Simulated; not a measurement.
# Cs2Tm2Cd2Se6, PBE: a self-consistent calculation at fixed positions

Program: an electronic-structure code (development build), plane waves with its own PAW datasets. The cell is a known structure type with other elements put in, then strained and with its atoms displaced. It was generated, and needn't be a real material.

## Input

Lengths are in Å, energies in eV and positions fractional. Keys for the starting density, mixing and convergence are left out.

```yaml
crystal:
  lattice:
    - [4.296926, 0.039211, 0.047863]
    - [2.074458, -7.834213, -0.04125]
    - [-0.125602, -0.090629, -11.555486]
  atoms:
    - { symbol: Cs, position: [0.212214, 0.468014, 0.238524] }
    - { symbol: Cs, position: [0.740214, 0.542058, 0.7603] }
    - { symbol: Tm, position: [0.03459, 0.002042, 0.503479] }
    - { symbol: Tm, position: [0.008239, 0.990293, 0.977591] }
    - { symbol: Cd, position: [0.437656, 0.119226, 0.75274] }
    - { symbol: Cd, position: [0.535939, 0.912619, 0.26963] }
    - { symbol: Se, position: [0.344775, 0.261003, 0.546652] }
    - { symbol: Se, position: [0.602847, 0.776844, 0.050644] }
    - { symbol: Se, position: [0.56767, 0.764732, 0.452419] }
    - { symbol: Se, position: [0.412985, 0.229048, 0.960513] }
    - { symbol: Se, position: [0.005843, 0.851914, 0.771566] }
    - { symbol: Se, position: [0.968417, 0.133953, 0.240109] }
kpoints:
  mp_grid: { grid: [4, 3, 2], shift: [0.0, 0.0, 0.5] }
magnetization:
  spin_polarized: false
scf:
  occupations: { method: fermi_dirac }
  lower_state_search: "off"
hamiltonian:
  pseudopotentials: { kind: paw }
  xc: pbe
basis:
  ecutwfc: 420
```

## Result

- Free energy: -86500.9123 eV per cell, -7208.4094 eV per atom (its zero depends on the PAW datasets)
- Energy extrapolated to zero smearing: -86500.4534 eV per cell
- Valence electrons: 200
- k-points at the start of the run: 12
- Spin: not polarised

Electrons near each atom are the smooth valence density's integral over a sphere (radii in Å: Cs 1.40, Tm 1.40, Cd 1.40, Se 1.40). The spheres may overlap, only waves up to 11 Å⁻¹ are summed, and the values aren't ionic charges.

| Atom | Electrons |
|---|---|
| Cs 1 | 6.70 |
| Cs 2 | 6.71 |
| Tm 3 | 20.77 |
| Tm 4 | 20.86 |
| Cd 5 | 18.72 |
| Cd 6 | 18.80 |
| Se 7 | 14.98 |
| Se 8 | 14.99 |
| Se 9 | 15.14 |
| Se 10 | 15.03 |
| Se 11 | 15.08 |
| Se 12 | 15.00 |

Long-wave Fourier components of the smooth valence density, as its integral over the cell times exp(-iG·r), in electrons:

| h k l | d, Å | Re | Im |
|---|---|---|---|
| 0 0 1 | 11.552 | 2.04 | 2.49 |
| 0 1 0 | 7.852 | 81.6 | -0.73 |
| 0 1 1 | 6.542 | 15.3 | 0.09 |
| 0 1 -1 | 6.447 | -9.50 | 1.49 |
| 0 0 2 | 5.776 | 12.1 | 10.1 |
| 0 1 2 | 4.688 | 1.46 | 12.1 |
| 0 1 -2 | 4.618 | 15.9 | -8.37 |
| 1 0 0 | 4.163 | -8.16 | -9.53 |
| 1 1 0 | 4.124 | -12.7 | -3.63 |
| 1 0 -1 | 3.948 | -9.97 | 4.22 |
| 0 2 0 | 3.926 | -2.20 | 4.10 |
| 1 1 -1 | 3.905 | 32.1 | 8.57 |
| 1 0 1 | 3.885 | 14.3 | 12.6 |
| 1 1 1 | 3.864 | -27.1 | 11.7 |

This state isn't known to be the ground state.
